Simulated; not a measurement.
# ErRh, a composed functional: a self-consistent calculation at fixed positions

Program: an electronic-structure code (development build), plane waves with its own PAW datasets. The cell is a known structure type with other elements put in, then strained and with its atoms displaced. It was generated, and needn't be a real material.

## Input

Lengths are in Å, energies in eV and positions fractional. Keys for the starting density, mixing and convergence are left out.

```yaml
crystal:
  lattice:
    - [3.313257, -0.0385, -0.039131]
    - [-0.0385, 3.278936, 0.033336]
    - [-0.039131, 0.033336, 3.392809]
  atoms:
    - { symbol: Er, position: [0.458697, 0.479543, 0.484491] }
    - { symbol: Rh, position: [0.027551, 0.023272, 0.993133] }
kpoints:
  mp_grid: { grid: [5, 6, 5], shift: [0.5, 0.0, 0.0] }
magnetization:
  spin_polarized: false
scf:
  occupations: { method: methfessel_paxton, width: 0.0226 }
hamiltonian:
  pseudopotentials: { kind: paw }
  xc: { exchange: r2scan, correlation: pbe }
basis:
  ecutwfc: 500
```

## Result

- Free energy: -18510.2298 eV per cell, -9255.1149 eV per atom (its zero depends on the PAW datasets)
- Energy extrapolated to zero smearing: -18510.2298 eV per cell
- Valence electrons: 39
- k-points at the start of the run: 76
- Spin: not polarised

Electrons near each atom are the smooth valence density's integral over a sphere (radii in Å: Er 1.40, Rh 1.40). The spheres may overlap, only waves up to 11 Å⁻¹ are summed, and the values aren't ionic charges.

| Atom | Electrons |
|---|---|
| Er 1 | 20.23 |
| Rh 2 | 16.39 |

Long-wave Fourier components of the smooth valence density, as the integral over the cell of the density times exp(-iG·r), in electrons:

| h k l | d, Å | Re | Im |
|---|---|---|---|
| 0 0 1 | 3.392 | -3.73 | -1.02 |
| 1 0 0 | 3.312 | -3.44 | -6.00 |
| 0 1 0 | 3.278 | -3.77 | -3.67 |
| 1 0 -1 | 2.397 | 20.4 | 0.13 |
| 0 1 1 | 2.380 | 20.3 | 1.84 |
| 1 -1 0 | 2.357 | 20.4 | 1.35 |
| 1 0 1 | 2.343 | 19.5 | 3.10 |
| 0 1 -1 | 2.334 | 20.1 | -1.19 |
| 1 1 0 | 2.303 | 18.7 | 1.88 |
| 1 -1 -1 | 1.964 | -3.58 | -0.79 |
| 1 -1 1 | 1.909 | -3.28 | -2.09 |
| 1 1 -1 | 1.907 | -3.53 | -4.95 |
| 1 1 1 | 1.903 | -2.66 | -6.17 |
| 0 0 2 | 1.696 | 12.9 | 2.01 |

This state isn't known to be the ground state. Spin polarisation was switched off, and a magnetic state may lie much lower.
